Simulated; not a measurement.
# Au2Br6Cs2, revPBE0: a self-consistent calculation at fixed positions

Program: an electronic-structure code (development build), plane waves with its own PAW datasets. The cell is strained, with displaced atoms. It was generated, and needn't be a real material.

## Input

Lengths are in Å, energies in eV and positions fractional. Keys for the starting density, mixing and convergence are left out.

```yaml
crystal:
  lattice:
    - [0.010167, 7.707291, 0.040407]
    - [7.721425, 0.010167, 0.022724]
    - [3.849237, 3.829286, -5.57101]
  atoms:
    - { symbol: Au, position: [0.014688, 0.00748, 9.0e-06] }
    - { symbol: Au, position: [0.508041, 0.507769, 0.997189] }
    - { symbol: Br, position: [0.217055, 0.220934, 0.993256] }
    - { symbol: Br, position: [0.222377, 0.783833, 0.982237] }
    - { symbol: Br, position: [0.780934, 0.772689, 0.991949] }
    - { symbol: Br, position: [0.790879, 0.246182, 0.972937] }
    - { symbol: Br, position: [0.705127, 0.733896, 0.573977] }
    - { symbol: Br, position: [0.284789, 0.289882, 0.442832] }
    - { symbol: Cs, position: [0.747712, 0.236412, 0.514533] }
    - { symbol: Cs, position: [0.250034, 0.761753, 0.489604] }
kpoints:
  mp_grid: { grid: [2, 2, 2], shift: [0, 0, 0] }
magnetization:
  spin_polarized: false
scf:
  occupations: { method: fermi_dirac }
hamiltonian:
  pseudopotentials: { kind: paw }
  xc: revpbe0
basis:
  ecutwfc: 420
```

## Result

The hybrid ran on the mesh above. Its free energy and density were then corrected to a 3×3×3 mesh, by adding the change that a revPBE run showed between the two meshes.

- Free energy: -54412.0044 eV per cell, -5441.2004 eV per atom (its zero depends on the PAW datasets)
- Valence electrons: 98
- k-points at the start of the run: 8
- Spin: not polarised

Electrons near each atom are the smooth valence density's integral over a sphere (radii in Å: Au 1.40, Br 1.40, Cs 1.40). The spheres may overlap, only waves up to 11 Å⁻¹ are summed, and the values aren't ionic charges.

| Atom | Electrons |
|---|---|
| Au 1 | 18.06 |
| Au 2 | 17.86 |
| Br 3 | 6.32 |
| Br 4 | 6.19 |
| Br 5 | 6.09 |
| Br 6 | 6.11 |
| Br 7 | 6.21 |
| Br 8 | 6.14 |
| Cs 9 | 6.69 |
| Cs 10 | 6.69 |

Long-wave Fourier components of the smooth valence density, as its integral over the cell times exp(-iG·r), in electrons:

| h k l | d, Å | Re | Im |
|---|---|---|---|
| 1 0 0 | 6.381 | 1.65 | -0.84 |
| 0 1 0 | 6.375 | 2.19 | 0.10 |
| 0 1 1 | 6.340 | 0.70 | 0.33 |
| 1 0 1 | 6.319 | 1.39 | -0.54 |
| 0 0 1 | 5.602 | 31.7 | 3.02 |
| 1 1 1 | 5.462 | 31.2 | -5.27 |
| 1 -1 0 | 5.448 | 31.3 | -0.30 |
| 1 1 0 | 3.934 | 29.7 | -4.23 |
| 1 -1 -1 | 3.912 | 30.2 | -1.76 |
| 1 -1 1 | 3.899 | 29.5 | -2.21 |
| 1 1 2 | 3.888 | 29.5 | -1.56 |
| 0 2 1 | 3.861 | 28.9 | -4.37 |
| 2 0 1 | 3.853 | 29.5 | -4.47 |
| 1 0 -1 | 3.375 | 7.86 | -0.27 |

This state isn't known to be the ground state.
